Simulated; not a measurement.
# Cu2Au8Na4, r2SCAN: a self-consistent calculation at fixed positions

Program: an electronic-structure code (development build), plane waves with its own PAW datasets. The cell is disordered. It was generated, and needn't be a real material.

## Input

Lengths are in Å, energies in eV and positions fractional. Keys for the starting density, mixing and convergence are left out.

```yaml
crystal:
  lattice:
    - [7.667995, -0.61439, 0.254578]
    - [-0.975983, 5.527945, 1.215434]
    - [-0.414789, -4.049753, 4.919132]
  atoms:
    - { symbol: Cu, position: [0.856445, 0.753174, 0.411143] }
    - { symbol: Cu, position: [0.032097, 0.511761, 0.104548] }
    - { symbol: Au, position: [0.442642, 0.498133, 0.737768] }
    - { symbol: Au, position: [0.577075, 0.687362, 0.154811] }
    - { symbol: Au, position: [0.246013, 0.418595, 0.348444] }
    - { symbol: Au, position: [0.775717, 0.502515, 0.753498] }
    - { symbol: Na, position: [0.312508, 0.91089, 0.366386] }
    - { symbol: Na, position: [0.573512, 0.32709, 0.317323] }
    - { symbol: Na, position: [0.093987, 0.221772, 0.671928] }
    - { symbol: Na, position: [0.070637, 0.930359, 0.007579] }
    - { symbol: Au, position: [0.38762, 0.127253, 0.880177] }
    - { symbol: Au, position: [0.735232, 0.991065, 0.984525] }
    - { symbol: Au, position: [0.576204, 0.845451, 0.59102] }
    - { symbol: Au, position: [0.913654, 0.315724, 0.373144] }
kpoints:
  mp_grid: { grid: [3, 4, 3], shift: [0.5, 0.5, 0.5] }
magnetization:
  spin_polarized: false
scf:
  occupations: { method: fermi_dirac }
  lower_state_search: "off"
hamiltonian:
  pseudopotentials: { kind: paw }
  xc: r2scan
basis:
  ecutwfc: 500
```

## Result

- Free energy: -124521.2093 eV per cell, -8894.3721 eV per atom (its zero depends on the PAW datasets)
- Energy extrapolated to zero smearing: -124521.1446 eV per cell
- Valence electrons: 226
- k-points at the start of the run: 18
- Spin: not polarised

Electrons near each atom are the smooth valence density's integral over a sphere (radii in Å: Cu 1.40, Au 1.40, Na 1.40). The spheres may overlap, only waves up to 11 Å⁻¹ are summed, and the values aren't ionic charges.

| Atom | Electrons |
|---|---|
| Cu 1 | 18.55 |
| Cu 2 | 18.52 |
| Au 3 | 18.20 |
| Au 4 | 18.19 |
| Au 5 | 18.05 |
| Au 6 | 18.03 |
| Na 7 | 8.56 |
| Na 8 | 8.80 |
| Na 9 | 8.54 |
| Na 10 | 8.58 |
| Au 11 | 17.99 |
| Au 12 | 18.20 |
| Au 13 | 18.26 |
| Au 14 | 18.23 |

Long-wave Fourier components of the smooth valence density, as its integral over the cell times exp(-iG·r), in electrons:

| h k l | d, Å | Re | Im |
|---|---|---|---|
| 1 0 0 | 7.431 | -11.2 | 23.1 |
| 0 0 1 | 5.713 | -3.57 | -10.7 |
| 0 1 -1 | 5.033 | 6.41 | -14.7 |
| 0 1 0 | 4.990 | -27.4 | 6.20 |
| 1 0 -1 | 4.782 | 1.30 | 26.4 |
| 1 -1 0 | 4.755 | 16.2 | 17.3 |
| 1 -1 1 | 4.538 | 8.78 | 5.62 |
| 1 0 1 | 4.313 | -3.81 | -28.7 |
| 1 1 -1 | 3.875 | -7.91 | 9.11 |
| 1 1 0 | 3.719 | -40.2 | -10.7 |
| 2 0 0 | 3.716 | 11.7 | 9.80 |
| 2 -1 0 | 3.440 | -26.7 | -6.88 |
| 2 0 -1 | 3.278 | 16.0 | -15.8 |
| 2 -1 1 | 3.264 | -23.7 | 12.5 |

This state isn't known to be the ground state.
